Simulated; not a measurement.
# HfIr4Sn, LDA: a self-consistent calculation at fixed positions

Program: an electronic-structure code (development build), plane waves with its own PAW datasets. The cell is a known structure type with other elements put in, at an estimated volume. It was generated, and needn't be a real material.

## Input

Lengths are in Å, energies in eV and positions fractional. Keys for the starting density, mixing and convergence are left out.

```yaml
crystal:
  lattice:
    - [0.0, 3.6150518, 3.6150518]
    - [3.6150518, 0.0, 3.6150518]
    - [3.6150518, 3.6150518, 0.0]
  atoms:
    - { symbol: Hf, position: [0.0, 0.0, 0.0] }
    - { symbol: Ir, position: [0.623, 0.623, 0.623] }
    - { symbol: Ir, position: [0.131, 0.623, 0.623] }
    - { symbol: Ir, position: [0.623, 0.623, 0.131] }
    - { symbol: Ir, position: [0.623, 0.131, 0.623] }
    - { symbol: Sn, position: [0.25, 0.25, 0.25] }
kpoints:
  mp_grid: { grid: [4, 4, 4], shift: [0.0, 0.0, 0.0] }
magnetization:
  spin_polarized: false
scf:
  occupations: { method: gaussian, width: 0.0198 }
  lower_state_search: "off"
hamiltonian:
  pseudopotentials: { kind: paw }
  xc: lda
basis:
  ecutwfc: 420
```

## Result

- Free energy: -68011.0996 eV per cell, -11335.1833 eV per atom (its zero depends on the PAW datasets)
- Energy extrapolated to zero smearing: -68011.0991 eV per cell
- Valence electrons: 108
- k-points at the start of the run: 8
- Spin: not polarised

Electrons near each atom are the smooth valence density's integral over a sphere (radii in Å: Hf 1.40, Ir 1.40, Sn 1.40). The spheres may overlap, only waves up to 11 Å⁻¹ are summed, and the values aren't ionic charges.

| Atom | Electrons |
|---|---|
| Hf 1 | 24.00 |
| Ir 2 | 16.48 |
| Ir 3 | 16.48 |
| Ir 4 | 16.48 |
| Ir 5 | 16.48 |
| Sn 6 | 12.38 |

Long-wave Fourier components of the smooth valence density, as its integral over the cell times exp(-iG·r), in electrons:

| h k l | d, Å | Re | Im |
|---|---|---|---|
| 0 1 0 | 4.174 | 1.97 | 7.13 |
| 1 0 0 | 4.174 | 1.97 | 7.13 |
| 0 0 1 | 4.174 | 1.97 | 7.13 |
| 1 1 1 | 4.174 | 1.97 | -7.13 |
| 0 1 1 | 3.615 | 11.2 | 0.00 |
| 1 0 1 | 3.615 | 11.2 | 0.00 |
| 1 1 0 | 3.615 | 11.2 | 0.00 |
| 1 -1 0 | 2.556 | 22.3 | 0.00 |
| 0 1 -1 | 2.556 | 22.3 | 0.00 |
| 1 0 -1 | 2.556 | 22.3 | 0.00 |
| 1 2 1 | 2.556 | 22.3 | 0.00 |
| 2 1 1 | 2.556 | 22.3 | 0.00 |
| 1 1 2 | 2.556 | 22.3 | 0.00 |
| 1 -1 1 | 2.180 | 22.5 | -15.3 |

This state isn't known to be the ground state.
